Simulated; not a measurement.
# TbBi2ClTe4, r2SCAN +U: a self-consistent calculation at fixed positions

Program: an electronic-structure code (development build), plane waves with its own PAW datasets. The cell is a known structure type with other elements put in, then strained and with its atoms displaced. It was generated, and needn't be a real material.

## Input

Lengths are in Å, energies in eV and positions fractional. Keys for the starting density, mixing and convergence are left out.

```yaml
crystal:
  lattice:
    - [4.679007, -0.072618, 0.054665]
    - [-0.072618, 4.54597, -0.148126]
    - [0.126133, -0.34178, 10.586902]
  atoms:
    - { symbol: Tb, position: [0.015772, 0.973592, 0.998801] }
    - { symbol: Bi, position: [0.523022, 0.468119, 0.720536] }
    - { symbol: Bi, position: [0.502607, 0.538127, 0.286295] }
    - { symbol: Cl, position: [0.971192, 0.982826, 0.505364] }
    - { symbol: Te, position: [0.467645, 0.9914, 0.839929] }
    - { symbol: Te, position: [0.992958, 0.490785, 0.840955] }
    - { symbol: Te, position: [0.493981, 0.999732, 0.160311] }
    - { symbol: Te, position: [0.008469, 0.498726, 0.164193] }
kpoints:
  mp_grid: { grid: [4, 4, 2], shift: [0.5, 0.5, 0.0] }
magnetization:
  spin_polarized: false
scf:
  occupations: { method: methfessel_paxton, width: 0.017 }
hamiltonian:
  pseudopotentials: { kind: paw }
  xc: r2scan
  hubbard:
    projectors: all-electron-ortho-atomic
    sites: [{ species: Tb, l: f, u_eff: 7.23 }]
total_charge: 1
basis:
  ecutwfc: 500
```

## Result

- Free energy: -63841.6811 eV per cell, -7980.2101 eV per atom (its zero depends on the PAW datasets)
- Energy extrapolated to zero smearing: -63841.6810 eV per cell
- Valence electrons: 119
- k-points at the start of the run: 16
- Spin: not polarised

Electrons near each atom are the smooth valence density's integral over a sphere (radii in Å: Tb 1.40, Bi 1.40, Cl 1.28, Te 1.40). The spheres may overlap, only waves up to 11 Å⁻¹ are summed, and the values aren't ionic charges.

| Atom | Electrons |
|---|---|
| Tb 1 | 17.13 |
| Bi 2 | 13.04 |
| Bi 3 | 13.00 |
| Cl 4 | 6.06 |
| Te 5 | 14.53 |
| Te 6 | 14.52 |
| Te 7 | 14.48 |
| Te 8 | 14.45 |

Eigenvalues of the Hubbard occupation matrices (for one spin):

- Tb 1 4f: 0.01 0.01 0.04 1.00 1.00 1.00 1.00

Long-wave Fourier components of the smooth valence density, as its integral over the cell times exp(-iG·r), in electrons:

| h k l | d, Å | Re | Im |
|---|---|---|---|
| 0 0 1 | 10.568 | 37.7 | 0.22 |
| 0 0 2 | 5.284 | -22.8 | 1.16 |
| 1 0 0 | 4.676 | -1.38 | -1.87 |
| 0 1 0 | 4.537 | -1.23 | 3.31 |
| 1 0 1 | 4.312 | 12.9 | -3.96 |
| 0 1 -1 | 4.270 | 9.09 | 1.29 |
| 1 0 -1 | 4.242 | 14.1 | -4.54 |
| 0 1 1 | 4.075 | 17.5 | 1.85 |
| 0 1 -2 | 3.557 | 35.6 | 3.49 |
| 1 0 2 | 3.541 | 34.6 | -1.06 |
| 0 0 3 | 3.523 | -23.5 | 1.14 |
| 1 0 -2 | 3.464 | 31.8 | -0.34 |
| 0 1 2 | 3.338 | 30.7 | 1.30 |
| 1 -1 0 | 3.307 | -8.20 | -5.13 |

This state isn't known to be the ground state.
